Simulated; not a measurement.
# H3Sn4, a composed functional: a self-consistent calculation at fixed positions

Program: an electronic-structure code (development build), plane waves with its own PAW datasets. The cell is a known structure type with other elements put in, at an estimated volume. It was generated, and needn't be a real material.

## Input

Lengths are in Å, energies in eV and positions fractional. Keys for the starting density, mixing and convergence are left out.

```yaml
crystal:
  lattice:
    - [0.0, 0.0, 3.655646]
    - [3.69775, 0.0, 0.0]
    - [1.848875, 8.06174, -1.827823]
  atoms:
    - { symbol: H, position: [0.1861, 0.8139, 0.3722] }
    - { symbol: H, position: [0.8139, 0.1861, 0.6278] }
    - { symbol: Sn, position: [0.3607, 0.6393, 0.7214] }
    - { symbol: Sn, position: [0.6393, 0.3607, 0.2786] }
    - { symbol: H, position: [0.5, 0.0, 0.0] }
    - { symbol: Sn, position: [0.9351, 0.5649, 0.8702] }
    - { symbol: Sn, position: [0.0649, 0.4351, 0.1298] }
kpoints:
  mp_grid: { grid: [5, 5, 3], shift: [0.0, 0.0, 0.5] }
magnetization:
  spin_polarized: false
scf:
  occupations: { method: fermi_dirac }
  lower_state_search: "off"
hamiltonian:
  pseudopotentials: { kind: paw }
  xc: { exchange: { rpw86: 0.28, rpbe: 0.72 }, correlation: lyp }
basis:
  ecutwfc: 420
```

## Result

- Free energy: -24186.4845 eV per cell, -3455.2121 eV per atom (its zero depends on the PAW datasets)
- Energy extrapolated to zero smearing: -24186.4384 eV per cell
- Valence electrons: 59
- k-points at the start of the run: 38
- Spin: not polarised

Electrons near each atom are the smooth valence density's integral over a sphere (radii in Å: H 0.66, Sn 1.40). The spheres may overlap, only waves up to 11 Å⁻¹ are summed, and the values aren't ionic charges.

| Atom | Electrons |
|---|---|
| H 1 | 0.55 |
| H 2 | 0.55 |
| Sn 3 | 12.95 |
| Sn 4 | 12.95 |
| H 5 | 0.59 |
| Sn 6 | 13.61 |
| Sn 7 | 13.61 |

Long-wave Fourier components of the smooth valence density, as its integral over the cell times exp(-iG·r), in electrons:

| h k l | d, Å | Re | Im |
|---|---|---|---|
| 0 0 1 | 8.062 | 12.5 | 0.00 |
| 0 0 2 | 4.031 | -19.1 | 0.00 |
| 0 1 0 | 3.604 | -27.9 | 0.00 |
| 0 1 1 | 3.604 | -27.9 | 0.00 |
| 1 0 0 | 3.565 | 4.99 | 0.00 |
| 1 0 -1 | 3.565 | 4.99 | 0.00 |
| 0 1 2 | 3.046 | 8.13 | 0.00 |
| 0 1 -1 | 3.046 | 8.14 | 0.00 |
| 1 0 1 | 3.023 | 17.7 | 0.00 |
| 1 0 -2 | 3.023 | 17.7 | 0.00 |
| 0 0 3 | 2.687 | -2.29 | 0.00 |
| 1 1 0 | 2.600 | 0.52 | 0.00 |
| 1 -1 -1 | 2.600 | 0.50 | 0.00 |
| 1 1 1 | 2.474 | -13.2 | 0.00 |

This state isn't known to be the ground state.
